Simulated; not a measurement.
# Sr2Pt6Al4C, r2SCAN: a self-consistent calculation at fixed positions

Program: an electronic-structure code (development build), plane waves with its own PAW datasets. The cell is a crystal's, with a point defect. It was generated, and needn't be a real material.

## Input

Lengths are in Å, energies in eV and positions fractional. Keys for the starting density, mixing and convergence are left out.

```yaml
crystal:
  lattice:
    - [5.705507, -0.066287, 0.002788]
    - [-2.91016, 4.989472, 0.134284]
    - [0.003834, 0.215453, 7.847149]
  atoms:
    - { symbol: Sr, position: [0.002988, 0.012541, 0.996205] }
    - { symbol: Sr, position: [0.015524, 0.002722, 0.507499] }
    - { symbol: Pt, position: [0.513178, 0.019709, 0.257071] }
    - { symbol: Pt, position: [0.501845, 0.006085, 0.747793] }
    - { symbol: Pt, position: [0.513792, 0.515065, 0.246837] }
    - { symbol: Pt, position: [0.514209, 0.500218, 0.742196] }
    - { symbol: Pt, position: [0.009122, 0.508997, 0.261274] }
    - { symbol: Pt, position: [0.987931, 0.47455, 0.739194] }
    - { symbol: Al, position: [0.683138, 0.35757, 0.99956] }
    - { symbol: Al, position: [0.674833, 0.352727, 0.481735] }
    - { symbol: Al, position: [0.315454, 0.672417, 0.010097] }
    - { symbol: Al, position: [0.34201, 0.683806, 0.51591] }
    - { symbol: C, position: [0.570846, 0.024643, 0.53686] }
kpoints:
  mp_grid: { grid: [4, 4, 3], shift: [0.5, 0.5, 0.5] }
magnetization:
  spin_polarized: false
scf:
  occupations: { method: fermi_dirac }
  lower_state_search: "off"
hamiltonian:
  pseudopotentials: { kind: paw }
  xc: r2scan
basis:
  ecutwfc: 500
```

## Result

- Free energy: -84750.8697 eV per cell, -6519.2977 eV per atom (its zero depends on the PAW datasets)
- Energy extrapolated to zero smearing: -84750.7793 eV per cell
- Valence electrons: 144
- k-points at the start of the run: 24
- Spin: not polarised

Electrons near each atom are the smooth valence density's integral over a sphere (radii in Å: Sr 1.40, Pt 1.40, Al 1.40, C 1.06). The spheres may overlap, only waves up to 11 Å⁻¹ are summed, and the values aren't ionic charges.

| Atom | Electrons |
|---|---|
| Sr 1 | 8.05 |
| Sr 2 | 8.09 |
| Pt 3 | 17.18 |
| Pt 4 | 17.73 |
| Pt 5 | 17.14 |
| Pt 6 | 17.14 |
| Pt 7 | 17.21 |
| Pt 8 | 17.19 |
| Al 9 | 2.45 |
| Al 10 | 3.51 |
| Al 11 | 2.37 |
| Al 12 | 3.28 |
| C 13 | 4.81 |

Long-wave Fourier components of the smooth valence density, as its integral over the cell times exp(-iG·r), in electrons:

| h k l | d, Å | Re | Im |
|---|---|---|---|
| 0 0 1 | 7.838 | -7.40 | 1.25 |
| 1 -1 0 | 4.993 | -22.1 | -0.39 |
| 0 1 0 | 4.950 | -15.6 | -3.35 |
| 1 0 0 | 4.894 | -21.3 | 4.98 |
| 0 1 1 | 4.293 | 1.43 | 1.64 |
| 1 -1 -1 | 4.262 | 5.56 | 0.14 |
| 1 0 1 | 4.206 | 1.31 | -1.19 |
| 1 -1 1 | 4.162 | 4.67 | -0.24 |
| 1 0 -1 | 4.098 | 3.21 | -0.84 |
| 0 1 -1 | 4.085 | -4.56 | -1.08 |
| 0 0 2 | 3.919 | -60.0 | -2.70 |
| 0 1 2 | 3.158 | 33.2 | 1.99 |
| 1 -1 -2 | 3.123 | 27.8 | 2.65 |
| 1 0 2 | 3.103 | 29.2 | -0.87 |

This state isn't known to be the ground state.
